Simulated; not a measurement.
# CaGa6, PBE with spin-orbit coupling: a self-consistent calculation at fixed positions

Program: an electronic-structure code (development build), plane waves with its own PAW datasets. The cell is a known structure type with other elements put in, then strained and with its atoms displaced. It was generated, and needn't be a real material.

## Input

Lengths are in Å, energies in eV and positions fractional. Keys for the starting density, mixing and convergence are left out.

```yaml
crystal:
  lattice:
    - [5.1083, -0.051284, 0.127666]
    - [-0.051284, 5.108715, 0.00591]
    - [0.127666, 0.00591, 5.115189]
  atoms:
    - { symbol: Ca, position: [0.996125, 0.999476, 0.005792] }
    - { symbol: Ga, position: [0.502803, 0.497794, 0.194425] }
    - { symbol: Ga, position: [0.499215, 0.49693, 0.79724] }
    - { symbol: Ga, position: [0.200749, 0.502858, 0.492854] }
    - { symbol: Ga, position: [0.793178, 0.501338, 0.50472] }
    - { symbol: Ga, position: [0.500348, 0.196335, 0.490859] }
    - { symbol: Ga, position: [0.500366, 0.786695, 0.506824] }
kpoints:
  mp_grid: { grid: [4, 4, 4], shift: [0.0, 0.0, 0.5] }
magnetization:
  noncollinear: true
  spin_orbit: true
scf:
  occupations: { method: cold, width: 0.1052 }
hamiltonian:
  pseudopotentials: { kind: paw_fr }
  xc: pbe
basis:
  ecutwfc: 420
```

## Result

- Free energy: -24504.7990 eV per cell, -3500.6856 eV per atom (its zero depends on the PAW datasets)
- Energy extrapolated to zero smearing: -24504.7997 eV per cell
- Valence electrons: 88
- k-points at the start of the run: 32
- Spin: spinor wavefunctions, with every site's spin moment under 0.01 μB

Electrons near each atom are the smooth valence density's integral over a sphere (radii in Å: Ca 1.40, Ga 1.40). The spheres may overlap, only waves up to 11 Å⁻¹ are summed, and the values aren't ionic charges.

| Atom | Electrons |
|---|---|
| Ca 1 | 8.31 |
| Ga 2 | 13.45 |
| Ga 3 | 13.56 |
| Ga 4 | 13.42 |
| Ga 5 | 13.54 |
| Ga 6 | 13.33 |
| Ga 7 | 13.58 |

Long-wave Fourier components of the smooth valence density, as its integral over the cell times exp(-iG·r), in electrons:

| h k l | d, Å | Re | Im |
|---|---|---|---|
| 0 0 1 | 5.110 | -30.3 | -0.43 |
| 0 1 0 | 5.108 | -31.2 | 0.28 |
| 1 0 0 | 5.103 | -31.1 | 0.51 |
| 1 0 1 | 3.705 | 13.9 | -0.28 |
| 1 -1 0 | 3.647 | 14.9 | -0.20 |
| 0 1 1 | 3.618 | 13.4 | -1.01 |
| 0 1 -1 | 3.607 | 15.2 | -0.32 |
| 1 1 0 | 3.574 | 14.9 | 0.05 |
| 1 0 -1 | 3.524 | 14.4 | 0.35 |
| 1 -1 1 | 3.017 | 21.5 | -0.04 |
| 1 1 1 | 2.981 | 22.8 | 0.59 |
| 1 -1 -1 | 2.923 | 21.8 | -0.23 |
| 1 1 -1 | 2.879 | 19.7 | 0.43 |
| 0 0 2 | 2.555 | 24.6 | -0.56 |

This state isn't known to be the ground state.
